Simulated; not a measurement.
# Sb2Na2Ti2O, r2SCAN: a self-consistent calculation at fixed positions

Program: an electronic-structure code (development build), plane waves with its own PAW datasets. The cell is strained, with displaced atoms. It was generated, and needn't be a real material.

## Input

Lengths are in Å, energies in eV and positions fractional. Keys for the starting density, mixing and convergence are left out.

```yaml
crystal:
  lattice:
    - [0.015547, 4.296511, -0.013496]
    - [4.262359, 0.015547, -0.01404]
    - [2.166944, 2.182937, -8.454865]
  atoms:
    - { symbol: Sb, position: [0.15243, 0.115962, 0.748727] }
    - { symbol: Sb, position: [0.879673, 0.840111, 0.239526] }
    - { symbol: Na, position: [0.301918, 0.336035, 0.343309] }
    - { symbol: Na, position: [0.692605, 0.66661, 0.645103] }
    - { symbol: Ti, position: [0.557059, 0.994313, 0.994], spin: 1.0 }
    - { symbol: Ti, position: [0.980965, 0.450011, 0.020888], spin: -1.0 }
    - { symbol: O, position: [0.513162, 0.522258, 0.984922] }
kpoints:
  mp_grid: { grid: [4, 4, 2], shift: [0.5, 0.0, 0.0] }
magnetization:
  spin_polarized: true
scf:
  occupations: { method: fermi_dirac }
hamiltonian:
  pseudopotentials: { kind: paw }
  xc: r2scan
basis:
  ecutwfc: 500
```

## Result

- Free energy: -21558.3218 eV per cell, -3079.7603 eV per atom (its zero depends on the PAW datasets)
- Energy extrapolated to zero smearing: -21558.2940 eV per cell
- Valence electrons: 78
- k-points at the start of the run: 16
- Spin: collinear
- Total spin moment of the cell: about -1.9 μB

Electrons near each atom are the smooth valence density's integral over a sphere (radii in Å: Sb 1.40, Na 1.40, Ti 1.40, O 0.95). The spheres may overlap, only waves up to 11 Å⁻¹ are summed, and the values aren't ionic charges. The spin moments are the program's own, from other spheres that don't overlap.

| Atom | Electrons | Spin moment, μB |
|---|---|---|
| Sb 1 | 13.20 | 0.06 |
| Sb 2 | 13.30 | 0.05 |
| Na 3 | 8.26 | 0.00 |
| Na 4 | 8.25 | 0.00 |
| Ti 5 | 10.85 | -0.58 |
| Ti 6 | 10.82 | -0.73 |
| O 7 | 5.69 | 0.01 |

Long-wave Fourier components of the smooth valence density, as its integral over the cell times exp(-iG·r), in electrons:

| h k l | d, Å | Re | Im |
|---|---|---|---|
| 0 0 1 | 8.441 | 18.7 | -0.78 |
| 0 0 2 | 4.220 | -4.56 | -2.70 |
| 1 0 1 | 4.170 | 4.24 | 1.12 |
| 1 0 0 | 4.157 | 4.99 | 3.15 |
| 0 1 1 | 4.139 | 6.21 | 2.11 |
| 0 1 0 | 4.126 | 2.13 | 0.34 |
| 1 0 2 | 3.425 | -2.66 | 2.18 |
| 0 1 2 | 3.408 | -2.78 | -1.40 |
| 1 0 -1 | 3.405 | -5.26 | 7.73 |
| 0 1 -1 | 3.387 | -4.51 | -4.40 |
| 1 1 1 | 3.037 | 21.5 | 1.22 |
| 1 -1 0 | 3.015 | 21.1 | 0.61 |
| 1 1 2 | 2.866 | -12.5 | 0.20 |
| 1 1 0 | 2.849 | -19.5 | -1.84 |

This state isn't known to be the ground state.
